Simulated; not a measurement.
# Se4CrNb2, r2SCAN +U with spin-orbit coupling: a self-consistent calculation at fixed positions

Program: an electronic-structure code (development build), plane waves with its own PAW datasets. The cell is strained, with displaced atoms. It was generated, and needn't be a real material.

## Input

Lengths are in Å, energies in eV and positions fractional. Keys for the starting density, mixing and convergence are left out.

```yaml
crystal:
  lattice:
    - [0.017434, 3.322204, -0.004891]
    - [3.950087, -1.648918, 5.474749]
    - [2.857953, 0.022949, -5.348612]
  atoms:
    - { symbol: Se, position: [0.636637, 0.276924, 0.981658] }
    - { symbol: Se, position: [0.370754, 0.726237, 0.02539] }
    - { symbol: Cr, position: [0.989751, 0.00443, 0.003527], spin: 3, spin_axis: [-0.3711, 0.13611, -0.91856] }
    - { symbol: Se, position: [0.890355, 0.799404, 0.55169] }
    - { symbol: Se, position: [0.092623, 0.207792, 0.448861] }
    - { symbol: Nb, position: [0.264845, 0.513959, 0.322508], spin: 1, spin_axis: [-0.3711, 0.13611, -0.91856] }
    - { symbol: Nb, position: [0.75071, 0.488249, 0.668302], spin: 1, spin_axis: [-0.3711, 0.13611, -0.91856] }
kpoints:
  mp_grid: { grid: [6, 3, 4], shift: [0.5, 0.5, 0.0] }
magnetization:
  noncollinear: true
  spin_orbit: true
scf:
  occupations: { method: fermi_dirac, width: 0.0339 }
hamiltonian:
  pseudopotentials: { kind: paw_fr }
  xc: r2scan
  hubbard:
    projectors: all-electron-ortho-atomic
    sites: [{ species: Cr, l: d, u_eff: 5.99 }]
basis:
  ecutwfc: 500
```

## Result

- Free energy: -34400.3459 eV per cell, -4914.3351 eV per atom (its zero depends on the PAW datasets)
- Energy extrapolated to zero smearing: -34400.3425 eV per cell
- Valence electrons: 104
- k-points at the start of the run: 72
- Spin: spinor wavefunctions
- Total spin moment of the cell: about (-1.3, 0.5, -3.2) μB

Electrons near each atom are the smooth valence density's integral over a sphere (radii in Å: Se 1.40, Cr 1.40, Nb 1.40). The spheres may overlap, only waves up to 11 Å⁻¹ are summed, and the values aren't ionic charges. The spin moments are the program's own, under a smooth weight round each atom that overlaps its neighbours', so an atom can show some of a neighbour's spin and they needn't add up to the total.

| Atom | Electrons | Spin moment (x, y, z), μB |
|---|---|---|
| Se 1 | 15.37 | 0.03, -0.01, 0.07 |
| Se 2 | 15.33 | 0.03, -0.01, 0.07 |
| Cr 3 | 13.47 | -1.30, 0.48, -3.22 |
| Se 4 | 15.51 | 0.01, 0.00, 0.02 |
| Se 5 | 15.56 | 0.01, 0.00, 0.02 |
| Nb 6 | 11.80 | 0.03, -0.01, 0.06 |
| Nb 7 | 11.78 | 0.03, -0.01, 0.06 |

Eigenvalues of the Hubbard occupation matrices (spin and orbital together):

- Cr 3 3d: 0.03 0.03 0.06 0.13 0.13 0.65 0.88 0.97 0.99 0.99

Long-wave Fourier components of the smooth valence density, as the integral over the cell of the density times exp(-iG·r), in electrons:

| h k l | d, Å | Re | Im |
|---|---|---|---|
| 0 1 0 | 6.070 | -5.62 | -0.33 |
| 0 0 1 | 5.450 | 3.50 | -1.12 |
| 0 1 -1 | 5.400 | 13.1 | -0.49 |
| 0 1 1 | 3.385 | 4.46 | 0.02 |
| 0 2 -1 | 3.348 | 6.69 | -1.15 |
| 1 0 0 | 3.211 | 12.1 | 1.99 |
| 1 -1 0 | 3.198 | 13.1 | 2.50 |
| 0 2 0 | 3.035 | -16.3 | 0.54 |
| 0 1 -2 | 3.032 | 1.05 | -0.57 |
| 1 -1 1 | 2.923 | -1.95 | -0.01 |
| 1 0 -1 | 2.904 | -3.29 | -0.78 |
| 0 0 2 | 2.725 | 38.1 | -1.72 |
| 0 2 -2 | 2.700 | -36.4 | 0.92 |
| 1 0 1 | 2.646 | -35.8 | 0.29 |

This state isn't known to be the ground state.
